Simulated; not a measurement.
# Se6Sn2Cu4, a composed functional: a self-consistent calculation at fixed positions

Program: an electronic-structure code (development build), plane waves with its own PAW datasets. The cell is strained, with displaced atoms. It was generated, and needn't be a real material.

## Input

Lengths are in Å, energies in eV and positions fractional. Keys for the starting density, mixing and convergence are left out.

```yaml
crystal:
  lattice:
    - [3.31534, 5.973451, 0.014013]
    - [3.431066, -6.040364, 0.012224]
    - [2.185945, -0.0229, -6.59764]
  atoms:
    - { symbol: Se, position: [0.771518, 0.247414, 0.006651] }
    - { symbol: Se, position: [0.24617, 0.758031, 0.480228] }
    - { symbol: Sn, position: [0.425433, 0.244585, 0.917191] }
    - { symbol: Sn, position: [0.266235, 0.466648, 0.416785] }
    - { symbol: Se, position: [0.052744, 0.891863, 0.02518] }
    - { symbol: Se, position: [0.895197, 0.045593, 0.529189] }
    - { symbol: Cu, position: [0.769222, 0.935118, 0.9125] }
    - { symbol: Cu, position: [0.945198, 0.784116, 0.378879] }
    - { symbol: Cu, position: [0.62344, 0.094447, 0.385907] }
    - { symbol: Cu, position: [0.140108, 0.645892, 0.853792] }
    - { symbol: Se, position: [0.413175, 0.569032, 0.994842] }
    - { symbol: Se, position: [0.587568, 0.400486, 0.522522] }
kpoints:
  mp_grid: { grid: [3, 3, 3], shift: [0.5, 0.0, 0.0] }
magnetization:
  spin_polarized: false
scf:
  occupations: { method: fermi_dirac }
  lower_state_search: "off"
hamiltonian:
  pseudopotentials: { kind: paw }
  xc: { exchange: { rpw86: 0.11, pbe: 0.89 }, correlation: pbe }
basis:
  ecutwfc: 420
```

## Result

- Free energy: -71410.3401 eV per cell, -5950.8617 eV per atom (its zero depends on the PAW datasets)
- Energy extrapolated to zero smearing: -71410.3330 eV per cell
- Valence electrons: 200
- k-points at the start of the run: 14
- Spin: not polarised

Electrons near each atom are the smooth valence density's integral over a sphere (radii in Å: Se 1.40, Sn 1.40, Cu 1.40). The spheres may overlap, only waves up to 11 Å⁻¹ are summed, and the values aren't ionic charges.

| Atom | Electrons |
|---|---|
| Se 1 | 15.14 |
| Se 2 | 15.46 |
| Sn 3 | 12.51 |
| Sn 4 | 12.46 |
| Se 5 | 15.32 |
| Se 6 | 15.12 |
| Cu 7 | 18.73 |
| Cu 8 | 18.76 |
| Cu 9 | 18.63 |
| Cu 10 | 18.49 |
| Se 11 | 15.18 |
| Se 12 | 15.09 |

Long-wave Fourier components of the smooth valence density, as its integral over the cell times exp(-iG·r), in electrons:

| h k l | d, Å | Re | Im |
|---|---|---|---|
| 0 0 1 | 6.606 | 0.00 | -0.07 |
| 1 -1 0 | 6.006 | -7.12 | 2.61 |
| 0 1 0 | 5.700 | 14.0 | 16.6 |
| 1 0 0 | 5.613 | 8.43 | 9.32 |
| 0 1 1 | 5.063 | -1.46 | -7.42 |
| 1 0 1 | 5.001 | 8.10 | -1.08 |
| 1 -1 -1 | 4.445 | 13.1 | 7.45 |
| 1 -1 1 | 4.443 | -1.77 | 7.18 |
| 0 1 -1 | 3.824 | -0.32 | 8.23 |
| 1 0 -1 | 3.798 | -4.05 | -1.90 |
| 1 -2 0 | 3.425 | -0.08 | -0.11 |
| 2 -1 0 | 3.368 | -1.29 | 1.16 |
| 1 1 1 | 3.317 | 0.45 | 0.05 |
| 0 0 2 | 3.303 | 81.5 | 65.1 |

This state isn't known to be the ground state.
